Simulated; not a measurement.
# La2Ni2Mg4, PBE: a self-consistent calculation at fixed positions

Program: an electronic-structure code (development build), plane waves with its own PAW datasets. The cell matches entry 1532041 of the Crystallography Open Database, at 0.980 times its volume per atom.

## Input

Lengths are in Å, energies in eV and positions fractional. Keys for the starting density, mixing and convergence are left out.

```yaml
crystal:
  lattice:
    - [4.197762, 0.0, 0.0]
    - [2.098881, -5.116351, 0.0]
    - [0.0, 0.0, -8.302959]
  atoms:
    - { symbol: La, position: [0.44029, 0.11942, 0.75] }
    - { symbol: La, position: [0.55971, 0.88058, 0.25] }
    - { symbol: Ni, position: [0.72661, 0.54678, 0.75] }
    - { symbol: Ni, position: [0.27339, 0.45322, 0.25] }
    - { symbol: Mg, position: [0.1543, 0.6914, 0.9448] }
    - { symbol: Mg, position: [0.8457, 0.3086, 0.4448] }
    - { symbol: Mg, position: [0.8457, 0.3086, 0.0552] }
    - { symbol: Mg, position: [0.1543, 0.6914, 0.5552] }
kpoints:
  mp_grid: { grid: [5, 4, 2], shift: [0.0, 0.0, 0.0] }
magnetization:
  spin_polarized: false
scf:
  occupations: { method: fermi_dirac }
  lower_state_search: "off"
hamiltonian:
  pseudopotentials: { kind: paw }
  xc: pbe
basis:
  ecutwfc: 420
```

## Result

- Free energy: -31876.9516 eV per cell, -3984.6189 eV per atom (its zero depends on the PAW datasets)
- Energy extrapolated to zero smearing: -31876.8737 eV per cell
- Valence electrons: 98
- k-points at the start of the run: 22
- Spin: not polarised

Electrons near each atom are the smooth valence density's integral over a sphere (radii in Å: La 1.40, Ni 1.38, Mg 1.40). The spheres may overlap, only waves up to 11 Å⁻¹ are summed, and the values aren't ionic charges.

| Atom | Electrons |
|---|---|
| La 1 | 8.24 |
| La 2 | 8.24 |
| Ni 3 | 17.52 |
| Ni 4 | 17.52 |
| Mg 5 | 9.02 |
| Mg 6 | 9.02 |
| Mg 7 | 9.02 |
| Mg 8 | 9.02 |

Long-wave Fourier components of the smooth valence density, as its integral over the cell times exp(-iG·r), in electrons:

| h k l | d, Å | Re | Im |
|---|---|---|---|
| 0 1 0 | 5.116 | -32.7 | 0.00 |
| 0 1 1 | 4.356 | -10.7 | 0.00 |
| 0 1 -1 | 4.356 | 10.7 | 0.00 |
| 0 0 2 | 4.152 | -18.4 | 0.00 |
| 1 0 0 | 3.884 | 2.82 | 0.00 |
| 1 1 0 | 3.884 | 2.83 | 0.00 |
| 1 0 1 | 3.518 | -16.7 | 0.00 |
| 1 0 -1 | 3.518 | 16.7 | 0.00 |
| 1 1 1 | 3.518 | 16.7 | 0.00 |
| 1 1 -1 | 3.518 | -16.7 | 0.00 |
| 0 1 2 | 3.224 | 12.4 | 0.00 |
| 0 1 -2 | 3.224 | 12.4 | 0.00 |
| 1 0 2 | 2.836 | 22.6 | 0.00 |
| 1 0 -2 | 2.836 | 22.6 | 0.00 |

This state isn't known to be the ground state.
